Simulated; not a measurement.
# Yb4Ge4Ir4, PBE: a self-consistent calculation at fixed positions

Program: an electronic-structure code (development build), plane waves with its own PAW datasets. The cell is a slab in vacuum. It was generated, and needn't be a real material.

## Input

Lengths are in Å, energies in eV and positions fractional. Keys for the starting density, mixing and convergence are left out.

```yaml
crystal:
  lattice:
    - [8.07114, 0.0, 0.0]
    - [0.227361, 7.720872, 0.0]
    - [0.0, 0.0, 13.150246]
  atoms:
    - { symbol: Yb, position: [0.171387, 0.705643, 0.159571] }
    - { symbol: Yb, position: [0.654478, 0.182205, 0.172703] }
    - { symbol: Yb, position: [0.530154, 0.814639, 0.018758] }
    - { symbol: Yb, position: [0.009659, 0.30405, 0.02586] }
    - { symbol: Ge, position: [0.010371, 0.118242, 0.219739] }
    - { symbol: Ge, position: [0.815559, 0.617238, 0.101734] }
    - { symbol: Ge, position: [0.395692, 0.393343, 0.082282] }
    - { symbol: Ge, position: [0.45484, 0.879879, 0.245628] }
    - { symbol: Ir, position: [0.924248, 0.449033, 0.251826] }
    - { symbol: Ir, position: [0.910155, 0.939259, 0.057912] }
    - { symbol: Ir, position: [0.262521, 0.068516, 0.125607] }
    - { symbol: Ir, position: [0.535287, 0.571782, 0.207951] }
kpoints:
  mp_grid: { grid: [3, 3, 1], shift: [0.0, 0.0, 0.0] }
magnetization:
  spin_polarized: false
scf:
  occupations: { method: fermi_dirac }
  lower_state_search: "off"
hamiltonian:
  pseudopotentials: { kind: paw }
  xc: pbe
basis:
  ecutwfc: 420
```

## Result

- Free energy: -120097.8500 eV per cell, -10008.1542 eV per atom (its zero depends on the PAW datasets)
- Energy extrapolated to zero smearing: -120097.5428 eV per cell
- Valence electrons: 220
- k-points at the start of the run: 5
- Spin: not polarised

Electrons near each atom are the smooth valence density's integral over a sphere (radii in Å: Yb 1.40, Ge 1.40, Ir 1.40). The spheres may overlap, only waves up to 11 Å⁻¹ are summed, and the values aren't ionic charges.

| Atom | Electrons |
|---|---|
| Yb 1 | 22.02 |
| Yb 2 | 21.99 |
| Yb 3 | 21.98 |
| Yb 4 | 22.02 |
| Ge 5 | 12.96 |
| Ge 6 | 12.93 |
| Ge 7 | 12.86 |
| Ge 8 | 12.87 |
| Ir 9 | 15.74 |
| Ir 10 | 15.75 |
| Ir 11 | 15.86 |
| Ir 12 | 15.85 |

Long-wave Fourier components of the smooth valence density, as its integral over the cell times exp(-iG·r), in electrons:

| h k l | d, Å | Re | Im |
|---|---|---|---|
| 0 0 1 | 13.150 | 127 | -139 |
| 1 0 0 | 8.068 | 4.42 | 4.49 |
| 0 1 0 | 7.721 | 3.57 | 2.55 |
| 1 0 1 | 6.877 | 5.71 | 0.91 |
| 1 0 -1 | 6.877 | 3.58 | 0.93 |
| 0 1 1 | 6.658 | 7.43 | 4.95 |
| 0 1 -1 | 6.658 | 7.97 | 0.65 |
| 0 0 2 | 6.575 | -10.9 | -111 |
| 1 1 0 | 5.662 | 2.65 | -36.9 |
| 1 -1 0 | 5.498 | -17.1 | 23.8 |
| 1 1 1 | 5.200 | -22.5 | -30.1 |
| 1 1 -1 | 5.200 | 11.7 | -0.57 |
| 1 0 2 | 5.097 | 1.67 | -0.13 |
| 1 0 -2 | 5.097 | 13.0 | 1.72 |

This state isn't known to be the ground state.
